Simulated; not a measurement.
# NiMn3N, a composed functional: a self-consistent calculation at fixed positions

Program: an electronic-structure code (development build), plane waves with its own PAW datasets. The cell matches entry 1009044 of the Crystallography Open Database, at 1.035 times its volume per atom.

## Input

Lengths are in Å, energies in eV and positions fractional. Keys for the starting density, mixing and convergence are left out.

```yaml
crystal:
  lattice:
    - [3.931322, 0.0, 0.0]
    - [0.0, 3.931322, 0.0]
    - [0.0, 0.0, 3.931322]
  atoms:
    - { symbol: Ni, position: [0.0, 0.0, 0.0] }
    - { symbol: Mn, position: [0.0, 0.5, 0.5] }
    - { symbol: Mn, position: [0.5, 0.0, 0.5] }
    - { symbol: Mn, position: [0.5, 0.5, 0.0] }
    - { symbol: "N", position: [0.5, 0.5, 0.5] }
kpoints:
  mp_grid: { grid: [5, 5, 5], shift: [0.5, 0.5, 0.5] }
magnetization:
  spin_polarized: false
scf:
  occupations: { method: cold, width: 0.0937 }
  lower_state_search: "off"
hamiltonian:
  pseudopotentials: { kind: paw }
  xc: { exchange: slater, correlation: lyp }
basis:
  ecutwfc: 420
```

## Result

- Free energy: -17556.1673 eV per cell, -3511.2335 eV per atom (its zero depends on the PAW datasets)
- Energy extrapolated to zero smearing: -17556.1661 eV per cell
- Valence electrons: 68
- k-points at the start of the run: 10
- Spin: not polarised

Electrons near each atom are the smooth valence density's integral over a sphere (radii in Å: Ni 1.38, Mn 1.40, N 1.02). The spheres may overlap, only waves up to 11 Å⁻¹ are summed, and the values aren't ionic charges.

| Atom | Electrons |
|---|---|
| Ni 1 | 17.40 |
| Mn 2 | 14.80 |
| Mn 3 | 14.80 |
| Mn 4 | 14.80 |
| N 5 | 5.08 |

Long-wave Fourier components of the smooth valence density, as its integral over the cell times exp(-iG·r), in electrons:

| h k l | d, Å | Re | Im |
|---|---|---|---|
| 0 0 1 | 3.931 | -0.63 | 0.00 |
| 0 1 0 | 3.931 | -0.63 | 0.00 |
| 1 0 0 | 3.931 | -0.63 | 0.00 |
| 0 1 1 | 2.780 | 6.24 | 0.00 |
| 0 1 -1 | 2.780 | 6.24 | 0.00 |
| 1 0 1 | 2.780 | 6.24 | 0.00 |
| 1 0 -1 | 2.780 | 6.24 | 0.00 |
| 1 1 0 | 2.780 | 6.24 | 0.00 |
| 1 -1 0 | 2.780 | 6.24 | 0.00 |
| 1 1 1 | 2.270 | 34.1 | 0.00 |
| 1 1 -1 | 2.270 | 34.1 | 0.00 |
| 1 -1 1 | 2.270 | 34.1 | 0.00 |
| 1 -1 -1 | 2.270 | 34.1 | 0.00 |
| 0 0 2 | 1.966 | 34.1 | 0.00 |

This state isn't known to be the ground state.
